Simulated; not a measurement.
# GdNi5, PBE: a self-consistent calculation at fixed positions

Program: an electronic-structure code (development build), plane waves with its own PAW datasets. The cell matches entry 1522365 of the Crystallography Open Database, at 0.995 times its volume per atom.

## Input

Lengths are in Å, energies in eV and positions fractional. Keys for the starting density, mixing and convergence are left out.

```yaml
crystal:
  lattice:
    - [4.89107637, 0.0, 0.0]
    - [-2.44553818, 4.23579191, 0.0]
    - [0.0, 0.0, 3.96277004]
  atoms:
    - { symbol: Gd, position: [0.0, 0.0, 0.0] }
    - { symbol: Ni, position: [0.5, 0.0, 0.5] }
    - { symbol: Ni, position: [0.5, 0.5, 0.5] }
    - { symbol: Ni, position: [0.0, 0.5, 0.5] }
    - { symbol: Ni, position: [0.3333, 0.6667, 0.0] }
    - { symbol: Ni, position: [0.6666, 0.3333, 0.0] }
kpoints:
  mp_grid: { grid: [4, 4, 5], shift: [0.0, 0.0, 0.0] }
magnetization:
  spin_polarized: true
scf:
  occupations: { method: fermi_dirac }
hamiltonian:
  pseudopotentials: { kind: paw }
  xc: pbe
basis:
  ecutwfc: 420
```

## Result

- Free energy: -38532.8447 eV per cell, -6422.1408 eV per atom (its zero depends on the PAW datasets)
- Energy extrapolated to zero smearing: -38532.7221 eV per cell
- Valence electrons: 108
- k-points at the start of the run: 21
- Spin: collinear
- Total spin moment of the cell: about 6.0 μB

Electrons near each atom are the smooth valence density's integral over a sphere (radii in Å: Gd 1.40, Ni 1.38). The spheres may overlap, only waves up to 11 Å⁻¹ are summed, and the values aren't ionic charges. The spin moments are the program's own, from other spheres that don't overlap.

| Atom | Electrons | Spin moment, μB |
|---|---|---|
| Gd 1 | 15.81 | 6.95 |
| Ni 2 | 17.92 | -0.26 |
| Ni 3 | 17.92 | -0.26 |
| Ni 4 | 17.92 | -0.26 |
| Ni 5 | 17.92 | -0.21 |
| Ni 6 | 17.92 | -0.21 |

Long-wave Fourier components of the smooth valence density, as its integral over the cell times exp(-iG·r), in electrons:

| h k l | d, Å | Re | Im |
|---|---|---|---|
| 1 0 0 | 4.236 | -17.8 | 0.00 |
| 1 -1 0 | 4.236 | -17.8 | 0.00 |
| 0 1 0 | 4.236 | -17.8 | 0.00 |
| 0 0 1 | 3.963 | -2.38 | 0.00 |
| 1 0 1 | 2.894 | 10.1 | 0.00 |
| 1 0 -1 | 2.894 | 10.1 | 0.00 |
| 1 -1 1 | 2.894 | 10.1 | 0.00 |
| 1 -1 -1 | 2.894 | 10.1 | 0.00 |
| 0 1 1 | 2.894 | 10.1 | 0.00 |
| 0 1 -1 | 2.894 | 10.1 | 0.00 |
| 2 -1 0 | 2.446 | 20.5 | 0.02 |
| 1 1 0 | 2.446 | 20.5 | 0.01 |
| 1 -2 0 | 2.446 | 20.5 | 0.01 |
| 2 0 0 | 2.118 | 28.9 | -0.01 |

This state isn't known to be the ground state.
